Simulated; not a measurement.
# Ga2Na2As4K4, a composed functional: a self-consistent calculation at fixed positions

Program: an electronic-structure code (development build), plane waves with its own PAW datasets. The cell is disordered. It was generated, and needn't be a real material.

## Input

Lengths are in Å, energies in eV and positions fractional. Keys for the starting density, mixing and convergence are left out.

```yaml
crystal:
  lattice:
    - [7.124707, 0.226063, -0.951048]
    - [-0.028905, 7.428199, -0.919695]
    - [-0.164047, -1.429758, 6.914821]
  atoms:
    - { symbol: Ga, position: [0.383372, 0.660343, 0.416426] }
    - { symbol: Ga, position: [0.707816, 0.936126, 0.772985] }
    - { symbol: Na, position: [0.030931, 0.787426, 0.570595] }
    - { symbol: Na, position: [0.6579, 0.973392, 0.371313] }
    - { symbol: As, position: [0.606948, 0.208337, 0.076171] }
    - { symbol: As, position: [0.858537, 0.416839, 0.580943] }
    - { symbol: As, position: [0.801083, 0.516457, 0.246459] }
    - { symbol: As, position: [0.488893, 0.34245, 0.482861] }
    - { symbol: K, position: [0.092757, 0.192284, 0.240714] }
    - { symbol: K, position: [0.04405, 0.681444, 0.009808] }
    - { symbol: K, position: [0.238774, 0.217911, 0.775164] }
    - { symbol: K, position: [0.531248, 0.636483, 0.916107] }
kpoints:
  mp_grid: { grid: [3, 3, 3], shift: [0.5, 0.5, 0.0] }
magnetization:
  spin_polarized: false
scf:
  occupations: { method: fermi_dirac, width: 0.0109 }
  lower_state_search: "off"
hamiltonian:
  pseudopotentials: { kind: paw }
  xc: { exchange: { rpbe: 0.24, rpw86: 0.76 }, correlation: lda }
basis:
  ecutwfc: 420
```

## Result

- Free energy: -36664.2136 eV per cell, -3055.3511 eV per atom (its zero depends on the PAW datasets)
- Energy extrapolated to zero smearing: -36664.2122 eV per cell
- Valence electrons: 140
- k-points at the start of the run: 14
- Spin: not polarised

Electrons near each atom are the smooth valence density's integral over a sphere (radii in Å: Ga 1.40, Na 1.40, As 1.40, K 1.40). The spheres may overlap, only waves up to 11 Å⁻¹ are summed, and the values aren't ionic charges.

| Atom | Electrons |
|---|---|
| Ga 1 | 11.80 |
| Ga 2 | 11.83 |
| Na 3 | 8.35 |
| Na 4 | 8.27 |
| As 5 | 13.97 |
| As 6 | 13.95 |
| As 7 | 14.01 |
| As 8 | 14.00 |
| K 9 | 7.89 |
| K 10 | 7.89 |
| K 11 | 7.88 |
| K 12 | 7.90 |

Long-wave Fourier components of the smooth valence density, as its integral over the cell times exp(-iG·r), in electrons:

| h k l | d, Å | Re | Im |
|---|---|---|---|
| 1 0 0 | 7.100 | -13.2 | 27.9 |
| 0 1 0 | 7.088 | -19.1 | -8.13 |
| 0 0 1 | 6.610 | -19.0 | -8.03 |
| 0 1 -1 | 5.853 | 19.7 | -12.8 |
| 1 0 -1 | 5.256 | -3.15 | -1.78 |
| 1 -1 0 | 5.036 | -7.06 | -11.3 |
| 1 1 0 | 4.997 | -0.07 | 9.41 |
| 1 1 -1 | 4.832 | 0.65 | 13.4 |
| 1 0 1 | 4.506 | 4.56 | 6.91 |
| 1 -1 1 | 4.255 | -9.73 | 9.14 |
| 0 1 1 | 4.211 | 5.99 | 10.2 |
| 1 -1 -1 | 3.796 | 7.14 | -9.39 |
| 0 2 -1 | 3.644 | 10.6 | -26.8 |
| 2 0 0 | 3.550 | 5.65 | -6.97 |

This state isn't known to be the ground state.
